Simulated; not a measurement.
# Ge2HgAu4, a composed functional: a self-consistent calculation at fixed positions

Program: an electronic-structure code (development build), plane waves with its own PAW datasets. The cell is a known structure type with other elements put in, at an estimated volume, with no exact symmetry. It was generated, and needn't be a real material.

## Input

Lengths are in Å, energies in eV and positions fractional. Keys for the starting density, mixing and convergence are left out.

```yaml
crystal:
  lattice:
    - [0.07792736, 5.42353035, 0.12522141]
    - [5.67170883, 0.07792736, -0.0861099]
    - [2.96091488, 2.62552763, -5.53748955]
  atoms:
    - { symbol: Ge, position: [0.740748, 0.244468, 0.507964] }
    - { symbol: Hg, position: [0.000694, 0.023187, 0.996304] }
    - { symbol: Au, position: [0.373931, 0.425942, 0.723978] }
    - { symbol: Au, position: [0.598631, 0.103155, 0.25632] }
    - { symbol: Au, position: [0.914185, 0.862904, 0.7384] }
    - { symbol: Au, position: [0.119512, 0.631794, 0.270757] }
    - { symbol: Ge, position: [0.510954, 0.49706, 0.00712] }
kpoints:
  mp_grid: { grid: [4, 4, 3], shift: [0.0, 0.5, 0.5] }
magnetization:
  spin_polarized: false
scf:
  occupations: { method: fermi_dirac }
  lower_state_search: "off"
hamiltonian:
  pseudopotentials: { kind: paw }
  xc:
    exchange: { pbe: { weight: 1.0, kappa: 0.57, mu: 0.1556 } }
    correlation: pbesol
basis:
  ecutwfc: 420
```

## Result

- Free energy: -74469.5289 eV per cell, -10638.5041 eV per atom (its zero depends on the PAW datasets)
- Energy extrapolated to zero smearing: -74469.4823 eV per cell
- Valence electrons: 124
- k-points at the start of the run: 24
- Spin: not polarised

Electrons near each atom are the smooth valence density's integral over a sphere (radii in Å: Ge 1.40, Hg 1.40, Au 1.40). The spheres may overlap, only waves up to 11 Å⁻¹ are summed, and the values aren't ionic charges.

| Atom | Electrons |
|---|---|
| Ge 1 | 13.00 |
| Hg 2 | 19.03 |
| Au 3 | 17.89 |
| Au 4 | 18.02 |
| Au 5 | 17.93 |
| Au 6 | 17.93 |
| Ge 7 | 13.13 |

Long-wave Fourier components of the smooth valence density, as its integral over the cell times exp(-iG·r), in electrons:

| h k l | d, Å | Re | Im |
|---|---|---|---|
| 0 0 1 | 5.551 | 10.6 | 0.36 |
| 0 1 1 | 5.114 | 4.31 | 3.71 |
| 0 1 0 | 4.984 | 2.99 | -7.54 |
| 1 0 0 | 4.960 | 5.19 | 7.86 |
| 1 0 1 | 4.782 | 6.01 | -4.01 |
| 1 1 1 | 3.975 | 14.5 | 1.83 |
| 1 -1 0 | 3.861 | 13.2 | -0.56 |
| 1 -1 -1 | 3.253 | 33.8 | -46.7 |
| 1 1 0 | 3.250 | 35.4 | 47.0 |
| 1 1 2 | 3.214 | 32.2 | -51.6 |
| 0 1 2 | 3.144 | 1.05 | -14.6 |
| 1 0 -1 | 3.124 | 2.90 | -11.0 |
| 1 -1 1 | 3.091 | 30.0 | 46.8 |
| 0 1 -1 | 3.055 | 6.08 | 10.4 |

This state isn't known to be the ground state.
